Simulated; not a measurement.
# NbF3K, r2SCAN: a self-consistent calculation at fixed positions

Program: an electronic-structure code (development build), plane waves with its own PAW datasets. The cell is a known structure type with other elements put in, at an estimated volume. It was generated, and needn't be a real material.

## Input

Lengths are in Å, energies in eV and positions fractional. Keys for the starting density, mixing and convergence are left out.

```yaml
crystal:
  lattice:
    - [4.18659006, 0.0, 0.0]
    - [0.0, 4.18659006, 0.0]
    - [0.0, 0.0, 4.18659006]
  atoms:
    - { symbol: Nb, position: [0.5, 0.5, 0.5] }
    - { symbol: F, position: [0.5, 0.5, 0.0] }
    - { symbol: F, position: [0.0, 0.5, 0.5] }
    - { symbol: F, position: [0.5, 0.0, 0.5] }
    - { symbol: K, position: [0.0, 0.0, 0.0] }
kpoints:
  mp_grid: { grid: [4, 4, 4], shift: [0.0, 0.0, 0.0] }
magnetization:
  spin_polarized: false
scf:
  occupations: { method: cold, width: 0.0369 }
  lower_state_search: "off"
hamiltonian:
  pseudopotentials: { kind: paw }
  xc: r2scan
basis:
  ecutwfc: 500
```

## Result

- Free energy: -8537.8840 eV per cell, -1707.5768 eV per atom (its zero depends on the PAW datasets)
- Energy extrapolated to zero smearing: -8537.8830 eV per cell
- Valence electrons: 43
- k-points at the start of the run: 10
- Spin: not polarised

Electrons near each atom are the smooth valence density's integral over a sphere (radii in Å: Nb 1.40, F 0.96, K 1.40). The spheres may overlap, only waves up to 11 Å⁻¹ are summed, and the values aren't ionic charges.

| Atom | Electrons |
|---|---|
| Nb 1 | 11.74 |
| F 2 | 6.79 |
| F 3 | 6.79 |
| F 4 | 6.79 |
| K 5 | 7.84 |

Long-wave Fourier components of the smooth valence density, as its integral over the cell times exp(-iG·r), in electrons:

| h k l | d, Å | Re | Im |
|---|---|---|---|
| 0 0 1 | 4.187 | -8.92 | 0.00 |
| 0 1 0 | 4.187 | -8.92 | 0.00 |
| 1 0 0 | 4.187 | -8.92 | 0.00 |
| 0 1 1 | 2.960 | 6.31 | 0.00 |
| 0 1 -1 | 2.960 | 6.31 | 0.00 |
| 1 0 1 | 2.960 | 6.31 | 0.00 |
| 1 0 -1 | 2.960 | 6.31 | 0.00 |
| 1 1 0 | 2.960 | 6.31 | 0.00 |
| 1 -1 0 | 2.960 | 6.31 | 0.00 |
| 1 1 1 | 2.417 | 13.0 | 0.00 |
| 1 1 -1 | 2.417 | 13.0 | 0.00 |
| 1 -1 1 | 2.417 | 13.0 | 0.00 |
| 1 -1 -1 | 2.417 | 13.0 | 0.00 |
| 0 0 2 | 2.093 | 19.8 | 0.00 |

This state isn't known to be the ground state.
